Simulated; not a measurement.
# DyC2Ni, a composed functional: a self-consistent calculation at fixed positions

Program: an electronic-structure code (development build), plane waves with its own PAW datasets. The cell is strained, with displaced atoms. It was generated, and needn't be a real material.

## Input

Lengths are in Å, energies in eV and positions fractional. Keys for the starting density, mixing and convergence are left out.

```yaml
crystal:
  lattice:
    - [-3.528708, 0.008246, -0.131855]
    - [0.116909, -2.416561, 3.158699]
    - [0.106486, 2.396286, 3.143572]
  atoms:
    - { symbol: Dy, position: [0.004987, 0.003086, 0.007236] }
    - { symbol: C, position: [0.505376, 0.14667, 0.446164] }
    - { symbol: C, position: [0.501923, 0.452298, 0.138894] }
    - { symbol: Ni, position: [0.48794, 0.628625, 0.620527] }
kpoints:
  mp_grid: { grid: [5, 5, 5], shift: [0.5, 0.0, 0.5] }
magnetization:
  spin_polarized: false
scf:
  occupations: { method: fermi_dirac, width: 0.0178 }
  lower_state_search: standard
hamiltonian:
  pseudopotentials: { kind: paw }
  xc: { exchange: r2scan, correlation: pbe }
basis:
  ecutwfc: 500
```

## Result

- Free energy: -16960.7146 eV per cell, -4240.1786 eV per atom (its zero depends on the PAW datasets)
- Energy extrapolated to zero smearing: -16960.7021 eV per cell
- Valence electrons: 46
- k-points at the start of the run: 63
- Spin: not polarised

Electrons near each atom are the smooth valence density's integral over a sphere (radii in Å: Dy 1.40, C 1.06, Ni 1.38). The spheres may overlap, only waves up to 11 Å⁻¹ are summed, and the values aren't ionic charges.

| Atom | Electrons |
|---|---|
| Dy 1 | 17.81 |
| C 2 | 3.96 |
| C 3 | 3.97 |
| Ni 4 | 17.98 |

Long-wave Fourier components of the smooth valence density, as its integral over the cell times exp(-iG·r), in electrons:

| h k l | d, Å | Re | Im |
|---|---|---|---|
| 0 1 0 | 3.833 | 3.23 | 7.47 |
| 0 0 1 | 3.811 | 2.80 | 6.52 |
| 1 0 0 | 3.522 | -5.95 | -1.41 |
| 0 1 1 | 3.145 | 8.85 | -12.1 |
| 1 -1 0 | 2.657 | 20.2 | 7.60 |
| 1 0 -1 | 2.641 | 20.5 | 7.38 |
| 1 0 1 | 2.535 | 21.2 | -6.71 |
| 1 1 0 | 2.534 | 20.9 | -6.85 |
| 1 -1 -1 | 2.435 | 14.5 | -9.89 |
| 0 1 -1 | 2.406 | 21.2 | -0.28 |
| 1 1 1 | 2.265 | 11.4 | 8.84 |
| 1 -1 1 | 1.991 | -0.87 | -1.79 |
| 1 1 -1 | 1.983 | -0.99 | -0.36 |
| 0 2 1 | 1.926 | 16.4 | 7.15 |

This state isn't known to be the ground state.
